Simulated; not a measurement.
# Ga10Mn4, a composed functional: a self-consistent calculation at fixed positions

Program: an electronic-structure code (development build), plane waves with its own PAW datasets. The cell is disordered. It was generated, and needn't be a real material.

## Input

Lengths are in Å, energies in eV and positions fractional. Keys for the starting density, mixing and convergence are left out.

```yaml
crystal:
  lattice:
    - [6.91696, -0.246006, 0.80261]
    - [1.222316, 5.080913, -0.116667]
    - [-0.999318, 0.421848, 6.280449]
  atoms:
    - { symbol: Ga, position: [0.502555, 0.583613, 0.820692] }
    - { symbol: Ga, position: [0.593942, 0.230087, 0.342803] }
    - { symbol: Ga, position: [0.158303, 0.324713, 0.552506] }
    - { symbol: Ga, position: [0.825147, 0.711057, 0.899634] }
    - { symbol: Ga, position: [0.472065, 0.01445, 0.635571] }
    - { symbol: Ga, position: [0.279222, 0.091156, 0.227252] }
    - { symbol: Ga, position: [0.590676, 0.127831, 0.975449] }
    - { symbol: Ga, position: [0.155498, 0.893963, 0.717638] }
    - { symbol: Ga, position: [0.969142, 0.089165, 0.014343] }
    - { symbol: Ga, position: [0.921777, 0.465529, 0.248281] }
    - { symbol: Mn, position: [0.810883, 0.306884, 0.666246] }
    - { symbol: Mn, position: [0.202649, 0.605765, 0.049979] }
    - { symbol: Mn, position: [0.928438, 0.923054, 0.388241] }
    - { symbol: Mn, position: [0.365324, 0.649205, 0.431601] }
kpoints:
  mp_grid: { grid: [3, 4, 3], shift: [0.5, 0.0, 0.5] }
magnetization:
  spin_polarized: false
scf:
  occupations: { method: fermi_dirac }
  lower_state_search: "off"
hamiltonian:
  pseudopotentials: { kind: paw }
  xc: { exchange: r2scan, correlation: pbe }
basis:
  ecutwfc: 500
```

## Result

- Free energy: -53500.4226 eV per cell, -3821.4588 eV per atom (its zero depends on the PAW datasets)
- Energy extrapolated to zero smearing: -53500.1730 eV per cell
- Valence electrons: 190
- k-points at the start of the run: 19
- Spin: not polarised

Electrons near each atom are the smooth valence density's integral over a sphere (radii in Å: Ga 1.40, Mn 1.40). The spheres may overlap, only waves up to 11 Å⁻¹ are summed, and the values aren't ionic charges.

| Atom | Electrons |
|---|---|
| Ga 1 | 12.31 |
| Ga 2 | 12.33 |
| Ga 3 | 12.28 |
| Ga 4 | 12.22 |
| Ga 5 | 12.40 |
| Ga 6 | 12.15 |
| Ga 7 | 12.32 |
| Ga 8 | 12.35 |
| Ga 9 | 12.43 |
| Ga 10 | 12.21 |
| Mn 11 | 14.42 |
| Mn 12 | 14.33 |
| Mn 13 | 14.28 |
| Mn 14 | 14.50 |

Long-wave Fourier components of the smooth valence density, as its integral over the cell times exp(-iG·r), in electrons:

| h k l | d, Å | Re | Im |
|---|---|---|---|
| 1 0 0 | 6.826 | 7.51 | -6.63 |
| 0 0 1 | 6.366 | -4.80 | 2.35 |
| 0 1 0 | 5.126 | 8.66 | -8.78 |
| 1 0 -1 | 4.768 | 14.2 | 20.4 |
| 1 0 1 | 4.551 | -2.06 | -0.73 |
| 1 1 0 | 4.549 | 18.7 | 5.17 |
| 0 1 1 | 4.022 | -11.3 | 10.8 |
| 0 1 -1 | 3.964 | 7.02 | 9.31 |
| 1 -1 0 | 3.761 | -16.1 | -2.79 |
| 1 1 -1 | 3.733 | -17.5 | 3.00 |
| 1 1 1 | 3.670 | 12.6 | 17.0 |
| 2 0 0 | 3.413 | 6.94 | 11.8 |
| 1 -1 -1 | 3.291 | 5.70 | -5.61 |
| 1 -1 1 | 3.188 | 0.92 | -2.30 |

This state isn't known to be the ground state.
